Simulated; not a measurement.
# HgLu, PBE: a self-consistent calculation at fixed positions

Program: an electronic-structure code (development build), plane waves with its own PAW datasets. The cell is strained, with displaced atoms. It was generated, and needn't be a real material.

## Input

Lengths are in Å, energies in eV and positions fractional. Keys for the starting density, mixing and convergence are left out.

```yaml
crystal:
  lattice:
    - [3.514917, -0.027342, 0.020927]
    - [-0.027342, 3.559853, -0.019808]
    - [0.020927, -0.019808, 3.550391]
  atoms:
    - { symbol: Hg, position: [0.026196, 0.987468, 0.956196] }
    - { symbol: Lu, position: [0.575626, 0.398443, 0.518849] }
kpoints:
  mp_grid: { grid: [5, 5, 5], shift: [0.5, 0.0, 0.0] }
magnetization:
  spin_polarized: false
scf:
  occupations: { method: gaussian, width: 0.0103 }
  lower_state_search: "off"
hamiltonian:
  pseudopotentials: { kind: paw }
  xc: pbe
basis:
  ecutwfc: 420
```

## Result

- Free energy: -28546.3069 eV per cell, -14273.1534 eV per atom (its zero depends on the PAW datasets)
- Energy extrapolated to zero smearing: -28546.3068 eV per cell
- Valence electrons: 45
- k-points at the start of the run: 63
- Spin: not polarised

Electrons near each atom are the smooth valence density's integral over a sphere (radii in Å: Hg 1.40, Lu 1.40). The spheres may overlap, only waves up to 11 Å⁻¹ are summed, and the values aren't ionic charges.

| Atom | Electrons |
|---|---|
| Hg 1 | 18.83 |
| Lu 2 | 22.96 |

Long-wave Fourier components of the smooth valence density, as its integral over the cell times exp(-iG·r), in electrons:

| h k l | d, Å | Re | Im |
|---|---|---|---|
| 0 1 0 | 3.559 | -0.91 | -10.1 |
| 0 0 1 | 3.550 | -4.98 | 6.09 |
| 1 0 0 | 3.514 | -2.72 | 6.25 |
| 0 1 -1 | 2.527 | 21.5 | 8.43 |
| 1 -1 0 | 2.520 | 16.9 | -16.2 |
| 1 0 1 | 2.512 | 23.0 | -7.37 |
| 0 1 1 | 2.500 | 23.0 | 11.2 |
| 1 0 -1 | 2.483 | 23.5 | -9.68 |
| 1 1 0 | 2.482 | 25.2 | 1.57 |
| 1 -1 1 | 2.071 | 3.70 | 12.6 |
| 1 -1 -1 | 2.039 | -0.16 | 6.88 |
| 1 1 1 | 2.035 | -5.10 | 0.91 |
| 1 1 -1 | 2.034 | -5.00 | -6.33 |
| 0 2 0 | 1.780 | 9.38 | 11.5 |

This state isn't known to be the ground state.
